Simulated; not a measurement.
# H8Na2Ga2, a composed functional: a self-consistent calculation at fixed positions

Program: an electronic-structure code (development build), plane waves with its own PAW datasets. The cell is a known structure type with other elements put in, at an estimated volume, with no exact symmetry. It was generated, and needn't be a real material.

## Input

Lengths are in Å, energies in eV and positions fractional. Keys for the starting density, mixing and convergence are left out.

```yaml
crystal:
  lattice:
    - [3.33080778, 3.14735107, 0.10712415]
    - [3.39919119, -3.22173333, 0.04156092]
    - [-0.14914484, -0.07153527, -7.02882786]
  atoms:
    - { symbol: H, position: [0.207219, 0.206526, 0.751961] }
    - { symbol: H, position: [0.803691, 0.813639, 0.26521] }
    - { symbol: H, position: [0.208947, 0.177266, 0.25949] }
    - { symbol: H, position: [0.823242, 0.831302, 0.744604] }
    - { symbol: H, position: [0.693663, 0.287812, 0.582431] }
    - { symbol: H, position: [0.284656, 0.690179, 0.066272] }
    - { symbol: H, position: [0.310833, 0.677706, 0.417751] }
    - { symbol: H, position: [0.692021, 0.285573, 0.923899] }
    - { symbol: Na, position: [0.357796, 0.647017, 0.767876] }
    - { symbol: Na, position: [0.666574, 0.361805, 0.244449] }
    - { symbol: Ga, position: [0.835673, 0.158721, 0.759878] }
    - { symbol: Ga, position: [0.158877, 0.837333, 0.232914] }
kpoints:
  mp_grid: { grid: [4, 4, 3], shift: [0.5, 0.5, 0.0] }
magnetization:
  spin_polarized: false
scf:
  occupations: { method: fermi_dirac, width: 0.0789 }
  lower_state_search: "off"
hamiltonian:
  pseudopotentials: { kind: paw }
  xc: { exchange: { rpbe: 0.63, slater: 0.37 }, correlation: pbe }
basis:
  ecutwfc: 420
```

## Result

- Free energy: -10569.3340 eV per cell, -880.7778 eV per atom (its zero depends on the PAW datasets)
- Energy extrapolated to zero smearing: -10569.3340 eV per cell
- Valence electrons: 52
- k-points at the start of the run: 24
- Spin: not polarised

Electrons near each atom are the smooth valence density's integral over a sphere (radii in Å: H 0.66, Na 1.40, Ga 1.40). The spheres may overlap, only waves up to 11 Å⁻¹ are summed, and the values aren't ionic charges.

| Atom | Electrons |
|---|---|
| H 1 | 0.63 |
| H 2 | 0.65 |
| H 3 | 0.66 |
| H 4 | 0.69 |
| H 5 | 0.71 |
| H 6 | 0.73 |
| H 7 | 0.66 |
| H 8 | 0.74 |
| Na 9 | 8.24 |
| Na 10 | 8.23 |
| Ga 11 | 12.75 |
| Ga 12 | 12.59 |

Long-wave Fourier components of the smooth valence density, as the integral over the cell of the density times exp(-iG·r), in electrons:

| h k l | d, Å | Re | Im |
|---|---|---|---|
| 0 0 1 | 7.023 | 3.08 | 0.07 |
| 0 1 0 | 4.676 | 2.40 | 0.23 |
| 1 0 0 | 4.572 | 2.90 | 0.73 |
| 0 1 -1 | 3.919 | -7.39 | 0.19 |
| 1 0 -1 | 3.913 | 7.26 | 0.18 |
| 0 1 1 | 3.866 | 7.81 | 1.46 |
| 1 0 1 | 3.755 | -6.42 | -1.99 |
| 0 0 2 | 3.511 | -34.5 | 0.49 |
| 1 1 0 | 3.362 | 33.7 | -0.23 |
| 1 -1 0 | 3.183 | -11.5 | 0.24 |
| 1 1 -1 | 3.085 | 4.00 | -0.17 |
| 1 1 1 | 2.982 | 1.30 | 0.20 |
| 1 -1 -1 | 2.923 | 26.7 | -0.42 |
| 1 -1 1 | 2.877 | -28.8 | 0.50 |

This state isn't known to be the ground state.
